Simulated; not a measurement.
# Ta4As4Te4, r2SCAN: a self-consistent calculation at fixed positions

Program: an electronic-structure code (development build), plane waves with its own PAW datasets. The cell is a known structure type with other elements put in, at an estimated volume, with no exact symmetry. It was generated, and needn't be a real material.

## Input

Lengths are in Å, energies in eV and positions fractional. Keys for the starting density, mixing and convergence are left out.

```yaml
crystal:
  lattice:
    - [7.2302862, 0.02293629, -0.01923114]
    - [0.01222747, 3.84255148, -0.00130694]
    - [-0.02522566, -0.0032164, 9.46936845]
  atoms:
    - { symbol: Ta, position: [0.250599, 0.229475, 0.346337] }
    - { symbol: Ta, position: [0.26201, 0.76103, 0.843671] }
    - { symbol: Ta, position: [0.704345, 0.216038, 0.148302] }
    - { symbol: Ta, position: [0.771542, 0.755709, 0.644309] }
    - { symbol: As, position: [0.126278, 0.278957, 0.030464] }
    - { symbol: As, position: [0.393298, 0.730909, 0.554694] }
    - { symbol: As, position: [0.569796, 0.284818, 0.460453] }
    - { symbol: As, position: [0.885551, 0.797732, 0.956873] }
    - { symbol: Te, position: [0.113636, 0.253315, 0.645299] }
    - { symbol: Te, position: [0.427269, 0.819134, 0.159888] }
    - { symbol: Te, position: [0.598682, 0.342709, 0.848907] }
    - { symbol: Te, position: [0.934533, 0.781995, 0.314866] }
kpoints:
  mp_grid: { grid: [3, 5, 2], shift: [0.0, 0.5, 0.0] }
magnetization:
  spin_polarized: false
scf:
  occupations: { method: fermi_dirac }
  lower_state_search: "off"
hamiltonian:
  pseudopotentials: { kind: paw }
  xc: r2scan
basis:
  ecutwfc: 500
```

## Result

- Free energy: -87211.2258 eV per cell, -7267.6021 eV per atom (its zero depends on the PAW datasets)
- Energy extrapolated to zero smearing: -87211.0548 eV per cell
- Valence electrons: 176
- k-points at the start of the run: 16
- Spin: not polarised

Electrons near each atom are the smooth valence density's integral over a sphere (radii in Å: Ta 1.40, As 1.40, Te 1.40). The spheres may overlap, only waves up to 11 Å⁻¹ are summed, and the values aren't ionic charges.

| Atom | Electrons |
|---|---|
| Ta 1 | 11.09 |
| Ta 2 | 10.99 |
| Ta 3 | 11.13 |
| Ta 4 | 10.86 |
| As 5 | 14.08 |
| As 6 | 14.31 |
| As 7 | 14.31 |
| As 8 | 14.07 |
| Te 9 | 14.21 |
| Te 10 | 14.36 |
| Te 11 | 14.20 |
| Te 12 | 14.17 |

Long-wave Fourier components of the smooth valence density, as its integral over the cell times exp(-iG·r), in electrons:

| h k l | d, Å | Re | Im |
|---|---|---|---|
| 0 0 1 | 9.469 | 1.76 | -0.07 |
| 1 0 0 | 7.230 | -6.37 | -5.63 |
| 1 0 -1 | 5.761 | 12.3 | 4.58 |
| 1 0 1 | 5.732 | 13.4 | 7.01 |
| 0 0 2 | 4.735 | 9.74 | -3.26 |
| 1 0 -2 | 3.971 | 1.17 | -4.38 |
| 1 0 2 | 3.951 | -6.39 | 0.83 |
| 0 1 0 | 3.842 | 1.80 | 0.64 |
| 2 0 0 | 3.615 | 0.18 | -3.24 |
| 0 1 -1 | 3.561 | 6.42 | 12.4 |
| 0 1 1 | 3.560 | 0.81 | -9.58 |
| 1 1 0 | 3.402 | 0.90 | 3.48 |
| 1 -1 0 | 3.384 | 11.4 | -4.74 |
| 2 0 -1 | 3.383 | -19.2 | 5.69 |

This state isn't known to be the ground state.
